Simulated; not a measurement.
# Lu8Si8Al4, PBE: a self-consistent calculation at fixed positions

Program: an electronic-structure code (development build), plane waves with its own PAW datasets. The cell is a slab in vacuum. It was generated, and needn't be a real material.

## Input

Lengths are in Å, energies in eV and positions fractional. Keys for the starting density, mixing and convergence are left out.

```yaml
crystal:
  lattice:
    - [7.838761, 0.0, 0.0]
    - [-0.275891, 5.425737, 0.0]
    - [0.0, 0.0, 18.69115]
  atoms:
    - { symbol: Lu, position: [0.8197, 0.651351, 0.02866] }
    - { symbol: Lu, position: [0.211313, 0.410356, 0.149606] }
    - { symbol: Lu, position: [0.60171, 0.160413, 0.267575] }
    - { symbol: Lu, position: [0.987961, 0.927942, 0.383093] }
    - { symbol: Lu, position: [0.565753, 0.105609, 0.082519] }
    - { symbol: Lu, position: [0.952983, 0.873103, 0.199739] }
    - { symbol: Lu, position: [0.346186, 0.646887, 0.313367] }
    - { symbol: Lu, position: [0.731308, 0.414674, 0.43209] }
    - { symbol: Si, position: [0.937344, 0.175433, 0.066622] }
    - { symbol: Si, position: [0.330719, 0.915169, 0.183994] }
    - { symbol: Si, position: [0.705195, 0.679275, 0.303347] }
    - { symbol: Si, position: [0.101008, 0.432751, 0.416185] }
    - { symbol: Si, position: [0.457264, 0.60747, 0.053626] }
    - { symbol: Si, position: [0.838368, 0.362594, 0.165747] }
    - { symbol: Si, position: [0.222131, 0.123331, 0.282555] }
    - { symbol: Si, position: [0.632187, 0.889626, 0.400722] }
    - { symbol: Al, position: [0.194959, 0.865286, 0.063667] }
    - { symbol: Al, position: [0.584163, 0.63915, 0.182157] }
    - { symbol: Al, position: [0.972816, 0.395493, 0.291417] }
    - { symbol: Al, position: [0.354845, 0.168207, 0.411109] }
kpoints:
  mp_grid: { grid: [3, 4, 1], shift: [0.5, 0.5, 0.0] }
magnetization:
  spin_polarized: false
scf:
  occupations: { method: fermi_dirac }
  lower_state_search: "off"
hamiltonian:
  pseudopotentials: { kind: paw }
  xc: pbe
basis:
  ecutwfc: 420
```

## Result

- Free energy: -125102.0322 eV per cell, -6255.1016 eV per atom (its zero depends on the PAW datasets)
- Energy extrapolated to zero smearing: -125101.8566 eV per cell
- Valence electrons: 244
- k-points at the start of the run: 6
- Spin: not polarised

Electrons near each atom are the smooth valence density's integral over a sphere (radii in Å: Lu 1.40, Si 1.40, Al 1.40). The spheres may overlap, only waves up to 11 Å⁻¹ are summed, and the values aren't ionic charges.

| Atom | Electrons |
|---|---|
| Lu 1 | 22.80 |
| Lu 2 | 22.98 |
| Lu 3 | 22.99 |
| Lu 4 | 22.93 |
| Lu 5 | 22.91 |
| Lu 6 | 22.97 |
| Lu 7 | 22.97 |
| Lu 8 | 22.85 |
| Si 9 | 3.44 |
| Si 10 | 3.67 |
| Si 11 | 3.73 |
| Si 12 | 3.31 |
| Si 13 | 3.33 |
| Si 14 | 3.63 |
| Si 15 | 3.62 |
| Si 16 | 3.51 |
| Al 17 | 2.10 |
| Al 18 | 2.31 |
| Al 19 | 2.26 |
| Al 20 | 2.01 |

Long-wave Fourier components of the smooth valence density, as its integral over the cell times exp(-iG·r), in electrons:

| h k l | d, Å | Re | Im |
|---|---|---|---|
| 0 0 1 | 18.691 | 17.7 | -164 |
| 0 0 2 | 9.346 | -17.2 | -2.51 |
| 1 0 0 | 7.829 | 4.68 | 32.1 |
| 1 0 1 | 7.221 | -2.49 | 0.53 |
| 1 0 -1 | 7.221 | -9.42 | 1.49 |
| 0 0 3 | 6.230 | 17.5 | -46.6 |
| 1 0 2 | 6.001 | -3.59 | 40.6 |
| 1 0 -2 | 6.001 | 16.3 | 33.4 |
| 0 1 0 | 5.426 | 0.28 | 5.42 |
| 0 1 1 | 5.211 | 3.74 | -6.94 |
| 0 1 -1 | 5.211 | 1.05 | 13.4 |
| 1 0 3 | 4.875 | 7.07 | 3.74 |
| 1 0 -3 | 4.875 | -39.8 | 23.8 |
| 0 1 2 | 4.692 | -36.3 | -2.82 |

This state isn't known to be the ground state.
